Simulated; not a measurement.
# Cd2Ge2Li4S8, r2SCAN: a self-consistent calculation at fixed positions

Program: an electronic-structure code (development build), plane waves with its own PAW datasets. The cell is disordered. It was generated, and needn't be a real material.

## Input

Lengths are in Å, energies in eV and positions fractional. Keys for the starting density, mixing and convergence are left out.

```yaml
crystal:
  lattice:
    - [7.13604, -0.305679, -0.066713]
    - [0.652866, 7.504183, 0.243984]
    - [0.066291, -0.86472, 6.347601]
  atoms:
    - { symbol: Cd, position: [0.230582, 0.22059, 0.716018] }
    - { symbol: Cd, position: [0.404198, 0.882262, 0.374047] }
    - { symbol: Ge, position: [0.35196, 0.591338, 0.026265] }
    - { symbol: Ge, position: [0.224023, 0.344825, 0.287358] }
    - { symbol: Li, position: [0.513274, 0.160377, 0.047001] }
    - { symbol: Li, position: [0.866411, 0.332855, 0.093639] }
    - { symbol: Li, position: [0.125131, 0.907831, 0.956871] }
    - { symbol: Li, position: [0.844061, 0.638283, 0.850042] }
    - { symbol: S, position: [0.787554, 0.871056, 0.549109] }
    - { symbol: S, position: [0.765517, 0.909291, 0.153577] }
    - { symbol: S, position: [0.596811, 0.370858, 0.730545] }
    - { symbol: S, position: [0.507121, 0.837033, 0.803572] }
    - { symbol: S, position: [0.033975, 0.05404, 0.366256] }
    - { symbol: S, position: [0.02944, 0.686824, 0.267336] }
    - { symbol: S, position: [0.32665, 0.580464, 0.6032] }
    - { symbol: S, position: [0.909827, 0.378828, 0.523834] }
kpoints:
  mp_grid: { grid: [3, 3, 3], shift: [0.5, 0.5, 0.5] }
magnetization:
  spin_polarized: false
scf:
  occupations: { method: fermi_dirac }
  lower_state_search: "off"
hamiltonian:
  pseudopotentials: { kind: paw }
  xc: r2scan
basis:
  ecutwfc: 500
```

## Result

- Free energy: -33207.1054 eV per cell, -2075.4441 eV per atom (its zero depends on the PAW datasets)
- Energy extrapolated to zero smearing: -33206.9540 eV per cell
- Valence electrons: 128
- k-points at the start of the run: 14
- Spin: not polarised

Electrons near each atom are the smooth valence density's integral over a sphere (radii in Å: Cd 1.40, Ge 1.40, Li 1.40, S 1.32). The spheres may overlap, only waves up to 11 Å⁻¹ are summed, and the values aren't ionic charges.

| Atom | Electrons |
|---|---|
| Cd 1 | 18.62 |
| Cd 2 | 18.55 |
| Ge 3 | 12.57 |
| Ge 4 | 12.67 |
| Li 5 | 2.47 |
| Li 6 | 2.32 |
| Li 7 | 2.40 |
| Li 8 | 2.46 |
| S 9 | 5.07 |
| S 10 | 5.15 |
| S 11 | 5.09 |
| S 12 | 5.14 |
| S 13 | 5.12 |
| S 14 | 5.09 |
| S 15 | 5.11 |
| S 16 | 5.11 |

Long-wave Fourier components of the smooth valence density, as the integral over the cell of the density times exp(-iG·r), in electrons:

| h k l | d, Å | Re | Im |
|---|---|---|---|
| 0 1 0 | 7.490 | 1.22 | -1.13 |
| 1 0 0 | 7.136 | -11.7 | -39.6 |
| 0 0 1 | 6.373 | -12.4 | -6.71 |
| 1 1 0 | 5.285 | -17.6 | -8.33 |
| 0 1 -1 | 5.118 | -27.9 | 10.2 |
| 1 -1 0 | 5.055 | 9.73 | 23.0 |
| 1 0 1 | 4.780 | -7.26 | 0.92 |
| 1 0 -1 | 4.727 | -0.36 | 7.50 |
| 0 1 1 | 4.627 | 2.76 | -0.38 |
| 1 1 -1 | 4.201 | 10.5 | 17.7 |
| 1 -1 1 | 4.117 | 14.6 | 18.6 |
| 1 1 1 | 3.947 | 18.6 | 12.1 |
| 1 -1 -1 | 3.820 | -7.29 | -15.5 |
| 0 2 0 | 3.745 | -12.0 | 18.6 |

This state isn't known to be the ground state.
